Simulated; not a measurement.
# S2Ta, PBE: a self-consistent calculation at fixed positions

Program: an electronic-structure code (development build), plane waves with its own PAW datasets. The cell is a known structure type with other elements put in, then strained and with its atoms displaced. It was generated, and needn't be a real material.

## Input

Lengths are in Å, energies in eV and positions fractional. Keys for the starting density, mixing and convergence are left out.

```yaml
crystal:
  lattice:
    - [3.229893, -0.011151, -0.001439]
    - [-1.624604, 2.849868, -0.014833]
    - [0.003758, -1.929649, 6.064819]
  atoms:
    - { symbol: S, position: [0.255713, 0.527983, 0.744749] }
    - { symbol: S, position: [0.710479, 0.488634, 0.233866] }
    - { symbol: Ta, position: [0.014367, 0.029726, 0.985071] }
kpoints:
  mp_grid: { grid: [6, 7, 3], shift: [0.5, 0.0, 0.5] }
magnetization:
  spin_polarized: false
scf:
  occupations: { method: fermi_dirac }
  lower_state_search: "off"
hamiltonian:
  pseudopotentials: { kind: paw }
  xc: pbe
basis:
  ecutwfc: 420
```

## Result

- Free energy: -11739.0504 eV per cell, -3913.0168 eV per atom (its zero depends on the PAW datasets)
- Energy extrapolated to zero smearing: -11739.0249 eV per cell
- Valence electrons: 25
- k-points at the start of the run: 63
- Spin: not polarised

Electrons near each atom are the smooth valence density's integral over a sphere (radii in Å: S 1.32, Ta 1.40). The spheres may overlap, only waves up to 11 Å⁻¹ are summed, and the values aren't ionic charges.

| Atom | Electrons |
|---|---|
| S 1 | 5.64 |
| S 2 | 5.60 |
| Ta 3 | 11.64 |

Long-wave Fourier components of the smooth valence density, as its integral over the cell times exp(-iG·r), in electrons:

| h k l | d, Å | Re | Im |
|---|---|---|---|
| 0 0 1 | 6.054 | 11.0 | 1.02 |
| 0 0 2 | 3.027 | 1.22 | 0.52 |
| 0 1 -1 | 2.815 | 6.26 | -1.75 |
| 1 -1 0 | 2.782 | 6.03 | 0.58 |
| 1 0 0 | 2.765 | 5.25 | -0.63 |
| 0 1 0 | 2.706 | 1.36 | -0.86 |
| 1 -1 1 | 2.694 | 1.43 | 0.12 |
| 1 0 -1 | 2.681 | 1.35 | -1.23 |
| 0 1 -2 | 2.422 | 7.84 | -2.41 |
| 1 -1 -1 | 2.389 | 7.93 | 0.30 |
| 1 0 1 | 2.377 | 7.71 | 0.54 |
| 1 -1 2 | 2.231 | 3.76 | 1.08 |
| 0 1 1 | 2.228 | 3.69 | -0.42 |
| 1 0 -2 | 2.225 | 4.16 | -1.19 |

This state isn't known to be the ground state.
